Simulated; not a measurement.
# Cr2O8V2, r2SCAN: a self-consistent calculation at fixed positions

Program: an electronic-structure code (development build), plane waves with its own PAW datasets. The cell matches entry 1537316 of the Crystallography Open Database, at 1.005 times its volume per atom.

## Input

Lengths are in Å, energies in eV and positions fractional. Keys for the starting density, mixing and convergence are left out.

```yaml
crystal:
  lattice:
    - [2.78836892, 4.11044039, 0.0]
    - [2.78836892, -4.11044039, 0.0]
    - [0.0, 0.0, -5.98637968]
  atoms:
    - { symbol: Cr, position: [0.0, 0.0, 0.0] }
    - { symbol: Cr, position: [0.0, 0.0, 0.5] }
    - { symbol: O, position: [0.241, 0.759, 0.974] }
    - { symbol: O, position: [0.759, 0.241, 0.474] }
    - { symbol: O, position: [0.759, 0.241, 0.026] }
    - { symbol: O, position: [0.241, 0.759, 0.526] }
    - { symbol: O, position: [0.726, 0.776, 0.75] }
    - { symbol: O, position: [0.274, 0.224, 0.25] }
    - { symbol: O, position: [0.776, 0.726, 0.25] }
    - { symbol: O, position: [0.224, 0.274, 0.75] }
    - { symbol: V, position: [0.355, 0.645, 0.75] }
    - { symbol: V, position: [0.645, 0.355, 0.25] }
kpoints:
  mp_grid: { grid: [4, 4, 3], shift: [0.0, 0.0, 0.5] }
magnetization:
  spin_polarized: false
scf:
  occupations: { method: fermi_dirac }
  lower_state_search: "off"
hamiltonian:
  pseudopotentials: { kind: paw }
  xc: r2scan
basis:
  ecutwfc: 500
```

## Result

- Free energy: -17152.0549 eV per cell, -1429.3379 eV per atom (its zero depends on the PAW datasets)
- Energy extrapolated to zero smearing: -17151.8307 eV per cell
- Valence electrons: 102
- k-points at the start of the run: 14
- Spin: not polarised

Electrons near each atom are the smooth valence density's integral over a sphere (radii in Å: Cr 1.40, O 0.95, V 1.40). The spheres may overlap, only waves up to 11 Å⁻¹ are summed, and the values aren't ionic charges.

| Atom | Electrons |
|---|---|
| Cr 1 | 13.67 |
| Cr 2 | 13.67 |
| O 3 | 5.79 |
| O 4 | 5.79 |
| O 5 | 5.79 |
| O 6 | 5.79 |
| O 7 | 5.79 |
| O 8 | 5.79 |
| O 9 | 5.79 |
| O 10 | 5.79 |
| V 11 | 15.35 |
| V 12 | 15.35 |

Long-wave Fourier components of the smooth valence density, as its integral over the cell times exp(-iG·r), in electrons:

| h k l | d, Å | Re | Im |
|---|---|---|---|
| 0 1 0 | 4.615 | 11.4 | 0.00 |
| 1 0 0 | 4.615 | 11.4 | 0.00 |
| 1 -1 0 | 4.110 | 15.8 | 0.00 |
| 0 1 1 | 3.655 | -17.7 | 0.00 |
| 0 1 -1 | 3.655 | 17.7 | 0.00 |
| 1 0 1 | 3.655 | 17.7 | 0.00 |
| 1 0 -1 | 3.655 | -17.7 | 0.00 |
| 1 -1 1 | 3.389 | -22.6 | 0.00 |
| 1 -1 -1 | 3.389 | 22.6 | 0.00 |
| 0 0 2 | 2.993 | 1.02 | 0.00 |
| 1 1 0 | 2.788 | 32.9 | 0.00 |
| 0 1 2 | 2.511 | 25.8 | 0.00 |
| 0 1 -2 | 2.511 | 25.8 | 0.00 |
| 1 0 2 | 2.511 | 25.8 | 0.00 |

This state isn't known to be the ground state.
